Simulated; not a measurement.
# ScSn7O16, PBE +U: a self-consistent calculation at fixed positions

Program: an electronic-structure code (development build), plane waves with its own PAW datasets. The cell is a crystal's, with a point defect. It was generated, and needn't be a real material.

## Input

Lengths are in Å, energies in eV and positions fractional. Keys for the starting density, mixing and convergence are left out.

```yaml
crystal:
  lattice:
    - [4.72395702, 4.72395702, 0.0]
    - [-4.72395702, 4.72395702, 0.0]
    - [0.0, 0.0, 6.23562326]
  atoms:
    - { symbol: Sc, position: [0.0, 0.0, 0.0] }
    - { symbol: Sn, position: [0.0, 0.0, 0.5] }
    - { symbol: Sn, position: [0.5, 0.5, 0.0] }
    - { symbol: Sn, position: [0.5, 0.5, 0.5] }
    - { symbol: Sn, position: [0.5, 0.0, 0.25] }
    - { symbol: Sn, position: [0.5, 0.0, 0.75] }
    - { symbol: Sn, position: [0.0, 0.5, 0.25] }
    - { symbol: Sn, position: [0.0, 0.5, 0.75] }
    - { symbol: O, position: [0.305546469, 0.0, 0.0] }
    - { symbol: O, position: [0.304, 0.0, 0.5] }
    - { symbol: O, position: [0.804, 0.5, 0.0] }
    - { symbol: O, position: [0.804, 0.5, 0.5] }
    - { symbol: O, position: [0.694453531, 0.0, 0.0], spin: 1.0 }
    - { symbol: O, position: [0.696, 0.0, 0.5] }
    - { symbol: O, position: [0.196, 0.5, 0.0] }
    - { symbol: O, position: [0.196, 0.5, 0.5] }
    - { symbol: O, position: [0.5, 0.696, 0.25] }
    - { symbol: O, position: [0.5, 0.696, 0.75] }
    - { symbol: O, position: [0.0, 0.196994647, 0.251268682] }
    - { symbol: O, position: [0.0, 0.196994647, 0.748731318] }
    - { symbol: O, position: [0.5, 0.304, 0.25] }
    - { symbol: O, position: [0.5, 0.304, 0.75] }
    - { symbol: O, position: [0.0, 0.803005353, 0.251268682] }
    - { symbol: O, position: [0.0, 0.803005353, 0.748731318] }
kpoints:
  mp_grid: { grid: [3, 3, 3], shift: [0.5, 0.5, 0.0] }
magnetization:
  spin_polarized: true
scf:
  occupations: { method: gaussian, width: 0.0193 }
hamiltonian:
  pseudopotentials: { kind: paw }
  xc: pbe
  hubbard:
    projectors: all-electron-ortho-atomic
    sites: [{ species: O, l: p, u_eff: 6.49 }]
basis:
  ecutwfc: 420
```

## Result

- Free energy: -53347.7785 eV per cell, -2222.8241 eV per atom (its zero depends on the PAW datasets)
- Energy extrapolated to zero smearing: -53347.7785 eV per cell
- Valence electrons: 205
- k-points at the start of the run: 8
- Spin: collinear

Electrons near each atom are the smooth valence density's integral over a sphere (radii in Å: Sc 1.40, Sn 1.40, O 0.95). The spheres may overlap, only waves up to 11 Å⁻¹ are summed, and the values aren't ionic charges. The spin moments are the program's own, from other spheres that don't overlap.

| Atom | Electrons | Spin moment, μB |
|---|---|---|
| Sc 1 | 10.24 | -0.01 |
| Sn 2 | 12.77 | 0.00 |
| Sn 3 | 12.78 | 0.00 |
| Sn 4 | 12.76 | 0.00 |
| Sn 5 | 12.79 | 0.00 |
| Sn 6 | 12.79 | 0.00 |
| Sn 7 | 12.79 | 0.00 |
| Sn 8 | 12.79 | 0.00 |
| O 9 | 5.87 | 0.00 |
| O 10 | 5.89 | 0.00 |
| O 11 | 5.90 | 0.00 |
| O 12 | 5.89 | 0.00 |
| O 13 | 5.62 | 0.79 |
| O 14 | 5.89 | 0.00 |
| O 15 | 5.89 | 0.00 |
| O 16 | 5.89 | 0.00 |
| O 17 | 5.89 | 0.01 |
| O 18 | 5.89 | 0.01 |
| O 19 | 5.88 | 0.01 |
| O 20 | 5.88 | 0.01 |
| O 21 | 5.89 | 0.01 |
| O 22 | 5.89 | 0.01 |
| O 23 | 5.88 | 0.01 |
| O 24 | 5.88 | 0.01 |

Long-wave Fourier components of the smooth valence density, as its integral over the cell times exp(-iG·r), in electrons:

| h k l | d, Å | Re | Im |
|---|---|---|---|
| 0 1 0 | 6.681 | -2.91 | 0.00 |
| 1 0 0 | 6.681 | -2.38 | -0.28 |
| 0 0 1 | 6.236 | -2.98 | 0.00 |
| 1 1 0 | 4.724 | -2.41 | -0.30 |
| 1 -1 0 | 4.724 | -2.41 | -0.30 |
| 0 1 1 | 4.559 | -2.57 | 0.00 |
| 0 1 -1 | 4.559 | -2.57 | 0.00 |
| 1 0 1 | 4.559 | -2.44 | -0.36 |
| 1 0 -1 | 4.559 | -2.44 | -0.36 |
| 1 1 1 | 3.765 | -2.09 | -0.28 |
| 1 1 -1 | 3.765 | -2.09 | -0.28 |
| 1 -1 1 | 3.765 | -2.09 | -0.28 |
| 1 -1 -1 | 3.765 | -2.09 | -0.28 |
| 0 2 0 | 3.340 | 75.4 | 0.00 |

A later search on this cell and these settings reached a lower state, so the state above isn't the ground state.
